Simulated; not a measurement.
# Ga2Sc6, revPBE: a self-consistent calculation at fixed positions

Program: an electronic-structure code (development build), plane waves with its own PAW datasets. The cell is a slab in vacuum. It was generated, and needn't be a real material.

## Input

Lengths are in Å, energies in eV and positions fractional. Keys for the starting density, mixing and convergence are left out.

```yaml
crystal:
  lattice:
    - [5.970294, 0.0, 0.0]
    - [0.020377, -4.179058, 0.0]
    - [0.0, 0.0, 13.465828]
  atoms:
    - { symbol: Ga, position: [0.345458, 0.987445, 0.174655] }
    - { symbol: Ga, position: [0.854548, 0.007937, 0.388911] }
    - { symbol: Sc, position: [0.865117, 0.016053, 0.173814] }
    - { symbol: Sc, position: [0.369353, 0.027531, 0.391707] }
    - { symbol: Sc, position: [0.635087, 0.54132, 0.058114] }
    - { symbol: Sc, position: [0.066675, 0.450701, 0.277376] }
    - { symbol: Sc, position: [0.144607, 0.491916, 0.042348] }
    - { symbol: Sc, position: [0.614256, 0.549061, 0.290406] }
kpoints:
  mp_grid: { grid: [3, 4, 1], shift: [0.5, 0.5, 0.0] }
magnetization:
  spin_polarized: false
scf:
  occupations: { method: gaussian, width: 0.0194 }
  lower_state_search: "off"
hamiltonian:
  pseudopotentials: { kind: paw }
  xc: revpbe
basis:
  ecutwfc: 420
```

## Result

- Free energy: -20404.5681 eV per cell, -2550.5710 eV per atom (its zero depends on the PAW datasets)
- Energy extrapolated to zero smearing: -20404.5676 eV per cell
- Valence electrons: 92
- k-points at the start of the run: 6
- Spin: not polarised

Electrons near each atom are the smooth valence density's integral over a sphere (radii in Å: Ga 1.40, Sc 1.40). The spheres may overlap, only waves up to 11 Å⁻¹ are summed, and the values aren't ionic charges.

| Atom | Electrons |
|---|---|
| Ga 1 | 12.12 |
| Ga 2 | 12.06 |
| Sc 3 | 9.76 |
| Sc 4 | 9.47 |
| Sc 5 | 9.49 |
| Sc 6 | 9.75 |
| Sc 7 | 9.44 |
| Sc 8 | 9.72 |

Long-wave Fourier components of the smooth valence density, as its integral over the cell times exp(-iG·r), in electrons:

| h k l | d, Å | Re | Im |
|---|---|---|---|
| 0 0 1 | 13.466 | 8.35 | -63.0 |
| 0 0 2 | 6.733 | -10.7 | 0.09 |
| 1 0 0 | 5.970 | 1.58 | 2.02 |
| 1 0 1 | 5.458 | 1.08 | -5.61 |
| 1 0 -1 | 5.458 | -2.74 | -3.44 |
| 0 0 3 | 4.489 | 9.55 | -14.3 |
| 1 0 2 | 4.467 | -6.25 | 1.53 |
| 1 0 -2 | 4.467 | 4.68 | -2.51 |
| 0 1 0 | 4.179 | 6.19 | -0.23 |
| 0 1 1 | 3.991 | -17.0 | -5.63 |
| 0 1 -1 | 3.991 | -15.9 | 11.0 |
| 1 0 3 | 3.588 | 4.28 | 6.19 |
| 1 0 -3 | 3.588 | -0.46 | 2.76 |
| 0 1 2 | 3.551 | -3.04 | 6.47 |

This state isn't known to be the ground state.
